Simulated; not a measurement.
# KScS2Se, PBE: a self-consistent calculation at fixed positions

Program: an electronic-structure code (development build), plane waves with its own PAW datasets. The cell is a crystal's, with a point defect. It was generated, and needn't be a real material.

## Input

Lengths are in Å, energies in eV and positions fractional. Keys for the starting density, mixing and convergence are left out.

```yaml
crystal:
  lattice:
    - [4.167371, 0.040331, 0.022465]
    - [-2.048758, 3.686814, -0.034769]
    - [0.019395, -2.52295, 7.78114]
  atoms:
    - { symbol: K, position: [0.01264, 0.023176, 0.031015] }
    - { symbol: Sc, position: [0.428284, 0.901398, 0.50438] }
    - { symbol: S, position: [0.255665, 0.457816, 0.689995] }
    - { symbol: S, position: [0.68695, 0.496166, 0.28709] }
    - { symbol: Se, position: [0.879247, 0.767288, 0.660034] }
kpoints:
  mp_grid: { grid: [5, 5, 3], shift: [0.0, 0.0, 0.5] }
magnetization:
  spin_polarized: false
scf:
  occupations: { method: fermi_dirac }
  lower_state_search: "off"
hamiltonian:
  pseudopotentials: { kind: paw }
  xc: pbe
basis:
  ecutwfc: 420
```

## Result

- Free energy: -10949.9769 eV per cell, -2189.9954 eV per atom (its zero depends on the PAW datasets)
- Energy extrapolated to zero smearing: -10949.9434 eV per cell
- Valence electrons: 48
- k-points at the start of the run: 38
- Spin: not polarised

Electrons near each atom are the smooth valence density's integral over a sphere (radii in Å: K 1.40, Sc 1.40, S 1.32, Se 1.40). The spheres may overlap, only waves up to 11 Å⁻¹ are summed, and the values aren't ionic charges.

| Atom | Electrons |
|---|---|
| K 1 | 7.88 |
| Sc 2 | 9.58 |
| S 3 | 5.45 |
| S 4 | 5.26 |
| Se 5 | 15.35 |

Long-wave Fourier components of the smooth valence density, as its integral over the cell times exp(-iG·r), in electrons:

| h k l | d, Å | Re | Im |
|---|---|---|---|
| 0 0 1 | 7.765 | -13.2 | 11.0 |
| 0 0 2 | 3.882 | 1.70 | -14.9 |
| 0 1 -1 | 3.668 | 11.0 | -11.8 |
| 1 0 0 | 3.620 | 6.69 | 4.54 |
| 1 -1 0 | 3.552 | 10.2 | -6.19 |
| 0 1 0 | 3.518 | 6.22 | 14.3 |
| 1 0 -1 | 3.490 | 8.46 | -8.41 |
| 1 -1 1 | 3.457 | 7.64 | 8.84 |
| 0 1 -2 | 3.146 | 4.65 | 1.78 |
| 1 0 1 | 3.105 | 5.59 | 5.43 |
| 1 -1 -1 | 3.042 | 5.13 | -2.98 |
| 0 1 1 | 2.882 | -8.10 | -9.22 |
| 1 0 -2 | 2.875 | -6.93 | 2.39 |
| 1 -1 2 | 2.872 | -9.67 | -4.17 |

This state isn't known to be the ground state.
